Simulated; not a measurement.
# B3LiCa4N6, r2SCAN: a self-consistent calculation at fixed positions

Program: an electronic-structure code (development build), plane waves with its own PAW datasets. The cell is strained, with displaced atoms. It was generated, and needn't be a real material. It carries a charge of -2 e.

## Input

Lengths are in Å, energies in eV and positions fractional. Keys for the starting density, mixing and convergence are left out.

```yaml
crystal:
  lattice:
    - [-3.475083, 3.469746, 3.425494]
    - [3.501768, -3.504474, 3.486907]
    - [3.506597, 3.535987, -3.460222]
  atoms:
    - { symbol: B, position: [0.028466, 0.506814, 0.501497] }
    - { symbol: B, position: [0.523638, 0.045352, 0.489347] }
    - { symbol: B, position: [0.525868, 0.497912, 0.022083] }
    - { symbol: Li, position: [0.009928, 0.02515, 0.990688] }
    - { symbol: Ca, position: [0.522923, 0.508316, 0.505104] }
    - { symbol: Ca, position: [0.507356, 0.001374, 0.021637] }
    - { symbol: Ca, position: [0.982721, 0.00533, 0.485502] }
    - { symbol: Ca, position: [0.996328, 0.497843, 0.991674] }
    - { symbol: "N", position: [0.001079, 0.288791, 0.317015] }
    - { symbol: "N", position: [0.29563, 0.992749, 0.304316] }
    - { symbol: "N", position: [0.002559, 0.68267, 0.666872] }
    - { symbol: "N", position: [0.712612, 0.005978, 0.693805] }
    - { symbol: "N", position: [0.322595, 0.314411, 0.972458] }
    - { symbol: "N", position: [0.645859, 0.703493, 0.992678] }
kpoints:
  mp_grid: { grid: [4, 4, 4], shift: [0.5, 0.0, 0.5] }
magnetization:
  spin_polarized: false
scf:
  occupations: { method: fermi_dirac }
  lower_state_search: "off"
hamiltonian:
  pseudopotentials: { kind: paw }
  xc: r2scan
total_charge: -2
basis:
  ecutwfc: 500
```

## Result

- Free energy: -10265.3363 eV per cell, -733.2383 eV per atom (its zero depends on the PAW datasets)
- Energy extrapolated to zero smearing: -10265.2477 eV per cell
- Valence electrons: 84
- k-points at the start of the run: 32
- Spin: not polarised

Electrons near each atom are the smooth valence density's integral over a sphere (radii in Å: B 1.15, Li 1.40, Ca 1.40, N 1.02). The spheres may overlap, only waves up to 11 Å⁻¹ are summed, and the values aren't ionic charges.

| Atom | Electrons |
|---|---|
| B 1 | 4.73 |
| B 2 | 4.18 |
| B 3 | 5.27 |
| Li 4 | 3.44 |
| Ca 5 | 8.70 |
| Ca 6 | 8.79 |
| Ca 7 | 8.80 |
| Ca 8 | 8.67 |
| N 9 | 5.24 |
| N 10 | 5.26 |
| N 11 | 5.26 |
| N 12 | 5.03 |
| N 13 | 5.40 |
| N 14 | 5.27 |

Long-wave Fourier components of the smooth valence density, as the integral over the cell of the density times exp(-iG·r), in electrons:

| h k l | d, Å | Re | Im |
|---|---|---|---|
| 0 0 1 | 4.977 | 1.99 | -0.59 |
| 0 1 -1 | 4.945 | 2.28 | 2.92 |
| 0 1 0 | 4.940 | 3.21 | -1.07 |
| 1 -1 0 | 4.932 | 3.26 | 2.18 |
| 1 0 -1 | 4.902 | -0.17 | -2.24 |
| 1 0 0 | 4.896 | 2.23 | 2.27 |
| 1 -1 -1 | 3.504 | -8.33 | 0.58 |
| 1 -1 1 | 3.503 | -9.31 | 1.73 |
| 1 1 -1 | 3.456 | -7.74 | -0.75 |
| 0 1 -2 | 2.868 | -11.9 | 0.20 |
| 0 1 1 | 2.865 | -8.13 | -2.55 |
| 1 0 -2 | 2.860 | -10.6 | -0.85 |
| 1 -2 1 | 2.858 | -7.30 | 1.02 |
| 1 -2 0 | 2.858 | -7.93 | 2.26 |

This state isn't known to be the ground state.
